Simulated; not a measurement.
# CaAu2Bi2, PBE: a self-consistent calculation at fixed positions

Program: an electronic-structure code (development build), plane waves with its own PAW datasets. The cell is a known structure type with other elements put in, at an estimated volume. It was generated, and needn't be a real material.

## Input

Lengths are in Å, energies in eV and positions fractional. Keys for the starting density, mixing and convergence are left out.

```yaml
crystal:
  lattice:
    - [4.842449, 0.0, 0.0]
    - [-2.421224, 4.193686, 0.0]
    - [0.0, 0.0, 7.843709]
  atoms:
    - { symbol: Ca, position: [0.0, 0.0, 0.0] }
    - { symbol: Au, position: [0.3333, 0.6667, 0.6301] }
    - { symbol: Au, position: [0.6667, 0.3333, 0.3699] }
    - { symbol: Bi, position: [0.3333, 0.6667, 0.2413] }
    - { symbol: Bi, position: [0.6667, 0.3333, 0.7587] }
kpoints:
  mp_grid: { grid: [4, 4, 3], shift: [0.0, 0.0, 0.0] }
magnetization:
  spin_polarized: false
scf:
  occupations: { method: fermi_dirac, width: 0.0168 }
  lower_state_search: "off"
hamiltonian:
  pseudopotentials: { kind: paw }
  xc: pbe
basis:
  ecutwfc: 420
```

## Result

- Free energy: -52909.1805 eV per cell, -10581.8361 eV per atom (its zero depends on the PAW datasets)
- Energy extrapolated to zero smearing: -52909.1788 eV per cell
- Valence electrons: 78
- k-points at the start of the run: 17
- Spin: not polarised

Electrons near each atom are the smooth valence density's integral over a sphere (radii in Å: Ca 1.40, Au 1.40, Bi 1.40). The spheres may overlap, only waves up to 11 Å⁻¹ are summed, and the values aren't ionic charges.

| Atom | Electrons |
|---|---|
| Ca 1 | 8.34 |
| Au 2 | 17.68 |
| Au 3 | 17.68 |
| Bi 4 | 12.82 |
| Bi 5 | 12.82 |

Long-wave Fourier components of the smooth valence density, as its integral over the cell times exp(-iG·r), in electrons:

| h k l | d, Å | Re | Im |
|---|---|---|---|
| 0 0 1 | 7.844 | -13.8 | 0.00 |
| 0 1 0 | 4.194 | -18.2 | 0.00 |
| 1 0 0 | 4.194 | -18.2 | 0.00 |
| 1 -1 0 | 4.194 | -18.2 | 0.00 |
| 0 0 2 | 3.922 | -15.0 | 0.00 |
| 0 1 1 | 3.698 | 14.4 | 0.00 |
| 0 1 -1 | 3.698 | 16.0 | 0.00 |
| 1 0 1 | 3.698 | 16.0 | 0.00 |
| 1 0 -1 | 3.698 | 14.4 | 0.00 |
| 1 -1 1 | 3.698 | 14.4 | 0.00 |
| 1 -1 -1 | 3.698 | 16.0 | 0.00 |
| 0 1 2 | 2.865 | 34.3 | 0.00 |
| 0 1 -2 | 2.865 | -7.26 | 0.00 |
| 1 0 2 | 2.865 | -7.26 | 0.00 |

This state isn't known to be the ground state.
